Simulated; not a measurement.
# H4PtNa2, HSE06: a self-consistent calculation at fixed positions

Program: an electronic-structure code (development build), plane waves with its own PAW datasets. The cell is strained, with displaced atoms. It was generated, and needn't be a real material.

## Input

Lengths are in Å, energies in eV and positions fractional. Keys for the starting density, mixing and convergence are left out.

```yaml
crystal:
  lattice:
    - [-2.634228, 2.656745, 3.428733]
    - [2.670356, -2.695928, 3.487099]
    - [2.646825, 2.708525, -3.4591]
  atoms:
    - { symbol: H, position: [0.224618, 0.210061, 0.428562] }
    - { symbol: H, position: [0.225785, 0.800663, 0.005753] }
    - { symbol: H, position: [0.786211, 0.795465, 0.57349] }
    - { symbol: H, position: [0.787792, 0.21184, 0.015996] }
    - { symbol: Pt, position: [0.005461, 0.98209, 0.002407] }
    - { symbol: Na, position: [0.750726, 0.228735, 0.492369] }
    - { symbol: Na, position: [0.266843, 0.766054, 0.496261] }
kpoints:
  mp_grid: { grid: [3, 3, 3], shift: [0, 0, 0] }
magnetization:
  spin_polarized: false
scf:
  occupations: { method: fermi_dirac }
hamiltonian:
  pseudopotentials: { kind: paw }
  xc: hse06
basis:
  ecutwfc: 420
```

## Result

The hybrid ran on the mesh above. Its free energy and density were then corrected to a 4×4×5 mesh, by adding the change that a PBE run showed between the two meshes.

- Free energy: -15564.6777 eV per cell, -2223.5254 eV per atom (its zero depends on the PAW datasets)
- Valence electrons: 40
- k-points at the start of the run: 14
- Spin: not polarised

Electrons near each atom are the smooth valence density's integral over a sphere (radii in Å: H 0.66, Pt 1.40, Na 1.40). The spheres may overlap, only waves up to 11 Å⁻¹ are summed, and the values aren't ionic charges.

| Atom | Electrons |
|---|---|
| H 1 | 0.73 |
| H 2 | 0.80 |
| H 3 | 0.72 |
| H 4 | 0.69 |
| Pt 5 | 17.52 |
| Na 6 | 8.22 |
| Na 7 | 8.23 |

Long-wave Fourier components of the smooth valence density, as its integral over the cell times exp(-iG·r), in electrons:

| h k l | d, Å | Re | Im |
|---|---|---|---|
| 0 1 -1 | 4.262 | 13.1 | 1.81 |
| 0 1 0 | 4.237 | 16.5 | 1.56 |
| 1 0 0 | 4.216 | 13.8 | -0.45 |
| 1 0 -1 | 4.194 | 15.1 | -0.32 |
| 0 0 1 | 3.786 | -1.29 | -0.82 |
| 1 -1 0 | 3.768 | -1.39 | -0.94 |
| 1 1 -1 | 3.458 | 1.52 | 2.11 |
| 1 -1 1 | 2.683 | 19.9 | -1.92 |
| 1 -1 -1 | 2.659 | 19.8 | -2.67 |
| 0 2 -1 | 2.567 | 21.2 | 2.13 |
| 1 1 -2 | 2.554 | 21.3 | -0.27 |
| 1 1 0 | 2.552 | 21.4 | 0.18 |
| 2 0 -1 | 2.528 | 21.1 | -2.36 |
| 0 1 -2 | 2.271 | 8.42 | 1.10 |

This state isn't known to be the ground state.
